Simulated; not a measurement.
# Ru4Ge4Nd2, PBE: a self-consistent calculation at fixed positions

Program: an electronic-structure code (development build), plane waves with its own PAW datasets. The cell matches entry 1540157 of the Crystallography Open Database, at 1.036 times its volume per atom.

## Input

Lengths are in Å, energies in eV and positions fractional. Keys for the starting density, mixing and convergence are left out.

```yaml
crystal:
  lattice:
    - [0.0, 0.0, 10.03533501]
    - [-4.3153155, 4.3153155, 0.0]
    - [2.15765775, 2.15765775, -5.01766751]
  atoms:
    - { symbol: Ru, position: [0.0, 0.75, 0.5] }
    - { symbol: Ru, position: [0.5, 0.25, 0.5] }
    - { symbol: Ru, position: [0.0, 0.25, 0.5] }
    - { symbol: Ru, position: [0.5, 0.75, 0.5] }
    - { symbol: Ge, position: [0.38, 0.0, 0.0] }
    - { symbol: Ge, position: [0.88, 0.5, 0.0] }
    - { symbol: Ge, position: [0.12, 0.5, 0.0] }
    - { symbol: Ge, position: [0.62, 0.0, 0.0] }
    - { symbol: Nd, position: [0.0, 0.0, 0.0] }
    - { symbol: Nd, position: [0.5, 0.5, 0.0] }
kpoints:
  mp_grid: { grid: [4, 3, 6], shift: [0.0, 0.5, 0.0] }
magnetization:
  spin_polarized: true
scf:
  occupations: { method: fermi_dirac }
hamiltonian:
  pseudopotentials: { kind: paw }
  xc: pbe
basis:
  ecutwfc: 420
```

## Result

- Free energy: -55362.3512 eV per cell, -5536.2351 eV per atom (its zero depends on the PAW datasets)
- Energy extrapolated to zero smearing: -55362.1293 eV per cell
- Valence electrons: 148
- k-points at the start of the run: 38 (the crystal's symmetry wasn't imposed)
- Spin: collinear
- Total spin moment of the cell: about 6.7 μB

Electrons near each atom are the smooth valence density's integral over a sphere (radii in Å: Ru 1.40, Ge 1.40, Nd 1.40). The spheres may overlap, only waves up to 11 Å⁻¹ are summed, and the values aren't ionic charges. The spin moments are the program's own, from other spheres that don't overlap.

| Atom | Electrons | Spin moment, μB |
|---|---|---|
| Ru 1 | 15.22 | -0.07 |
| Ru 2 | 15.22 | -0.07 |
| Ru 3 | 15.22 | -0.07 |
| Ru 4 | 15.22 | -0.07 |
| Ge 5 | 13.35 | 0.00 |
| Ge 6 | 13.35 | 0.00 |
| Ge 7 | 13.35 | 0.00 |
| Ge 8 | 13.35 | 0.00 |
| Nd 9 | 11.49 | 3.27 |
| Nd 10 | 11.49 | 3.27 |

Long-wave Fourier components of the smooth valence density, as its integral over the cell times exp(-iG·r), in electrons:

| h k l | d, Å | Re | Im |
|---|---|---|---|
| 2 0 -1 | 5.018 | -29.5 | 0.00 |
| 1 1 -1 | 3.964 | -14.8 | 0.00 |
| 1 -1 -1 | 3.964 | -14.8 | 0.00 |
| 1 1 0 | 3.964 | -14.8 | 0.00 |
| 1 -1 0 | 3.964 | -14.8 | 0.00 |
| 0 0 1 | 3.051 | 13.2 | 0.00 |
| 0 2 0 | 3.051 | 13.2 | 0.00 |
| 3 1 -2 | 2.644 | 33.8 | 0.00 |
| 3 -1 -2 | 2.644 | 33.8 | 0.00 |
| 3 1 -1 | 2.644 | 33.8 | 0.00 |
| 3 -1 -1 | 2.644 | 33.8 | 0.00 |
| 2 0 -2 | 2.607 | 46.4 | 0.00 |
| 2 2 -1 | 2.607 | 46.4 | 0.00 |
| 2 -2 -1 | 2.607 | 46.4 | 0.00 |

This state isn't known to be the ground state. An open f shell has many self-consistent states, and a run often ends in a higher one.
